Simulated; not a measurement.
# Al4K4O8, PBE: a self-consistent calculation at fixed positions

Program: an electronic-structure code (development build), plane waves with its own PAW datasets. The cell is a slab in vacuum. It was generated, and needn't be a real material.

## Input

Lengths are in Å, energies in eV and positions fractional. Keys for the starting density, mixing and convergence are left out.

```yaml
crystal:
  lattice:
    - [5.733795, 0.0, 0.0]
    - [2.791214, -4.90056, 0.0]
    - [0.0, 0.0, 18.028051]
  atoms:
    - { symbol: Al, position: [0.809054, 0.27873, 0.041968] }
    - { symbol: Al, position: [0.46758, 0.924817, 0.301263] }
    - { symbol: Al, position: [0.783078, 0.266731, 0.23649] }
    - { symbol: Al, position: [0.512298, 0.885097, 0.487383] }
    - { symbol: K, position: [0.454044, 0.968346, 0.10833] }
    - { symbol: K, position: [0.153333, 0.595139, 0.363041] }
    - { symbol: K, position: [0.127249, 0.646496, 0.175524] }
    - { symbol: K, position: [0.789806, 0.242484, 0.431918] }
    - { symbol: O, position: [0.962684, 0.970614, 0.027519] }
    - { symbol: O, position: [0.647722, 0.567893, 0.262811] }
    - { symbol: O, position: [0.821971, 0.248921, 0.145559] }
    - { symbol: O, position: [0.524397, 0.899635, 0.389063] }
    - { symbol: O, position: [0.000634, 0.497895, 0.020504] }
    - { symbol: O, position: [0.632846, 0.095071, 0.270066] }
    - { symbol: O, position: [0.432523, 0.501981, 0.006919] }
    - { symbol: O, position: [0.131111, 0.114637, 0.270986] }
kpoints:
  mp_grid: { grid: [4, 4, 1], shift: [0.0, 0.0, 0.0] }
magnetization:
  spin_polarized: false
scf:
  occupations: { method: fermi_dirac }
  lower_state_search: "off"
hamiltonian:
  pseudopotentials: { kind: paw }
  xc: pbe
basis:
  ecutwfc: 420
```

## Result

- Free energy: -12842.5291 eV per cell, -802.6581 eV per atom (its zero depends on the PAW datasets)
- Energy extrapolated to zero smearing: -12842.3194 eV per cell
- Valence electrons: 96
- k-points at the start of the run: 10
- Spin: not polarised

Electrons near each atom are the smooth valence density's integral over a sphere (radii in Å: Al 1.40, K 1.40, O 0.95). The spheres may overlap, only waves up to 11 Å⁻¹ are summed, and the values aren't ionic charges.

| Atom | Electrons |
|---|---|
| Al 1 | 4.06 |
| Al 2 | 4.78 |
| Al 3 | 5.75 |
| Al 4 | 2.31 |
| K 5 | 7.80 |
| K 6 | 7.81 |
| K 7 | 7.81 |
| K 8 | 7.82 |
| O 9 | 5.61 |
| O 10 | 5.86 |
| O 11 | 5.79 |
| O 12 | 5.84 |
| O 13 | 5.30 |
| O 14 | 5.84 |
| O 15 | 5.31 |
| O 16 | 5.75 |

Long-wave Fourier components of the smooth valence density, as its integral over the cell times exp(-iG·r), in electrons:

| h k l | d, Å | Re | Im |
|---|---|---|---|
| 0 0 1 | 18.028 | 11.4 | -58.5 |
| 0 0 2 | 9.014 | 0.40 | 0.04 |
| 0 0 3 | 6.009 | 13.1 | -11.6 |
| 1 0 0 | 4.982 | 1.20 | 6.16 |
| 1 1 0 | 4.916 | 7.16 | -0.05 |
| 0 1 0 | 4.901 | 2.09 | -3.10 |
| 1 0 1 | 4.802 | 10.8 | -2.97 |
| 1 0 -1 | 4.802 | 3.56 | -4.37 |
| 1 1 1 | 4.743 | 2.40 | 0.98 |
| 1 1 -1 | 4.743 | 5.53 | 5.33 |
| 0 1 1 | 4.729 | -6.65 | -3.69 |
| 0 1 -1 | 4.729 | -2.62 | 4.41 |
| 0 0 4 | 4.507 | 7.22 | -2.96 |
| 1 0 2 | 4.361 | 2.56 | -3.85 |

This state isn't known to be the ground state.
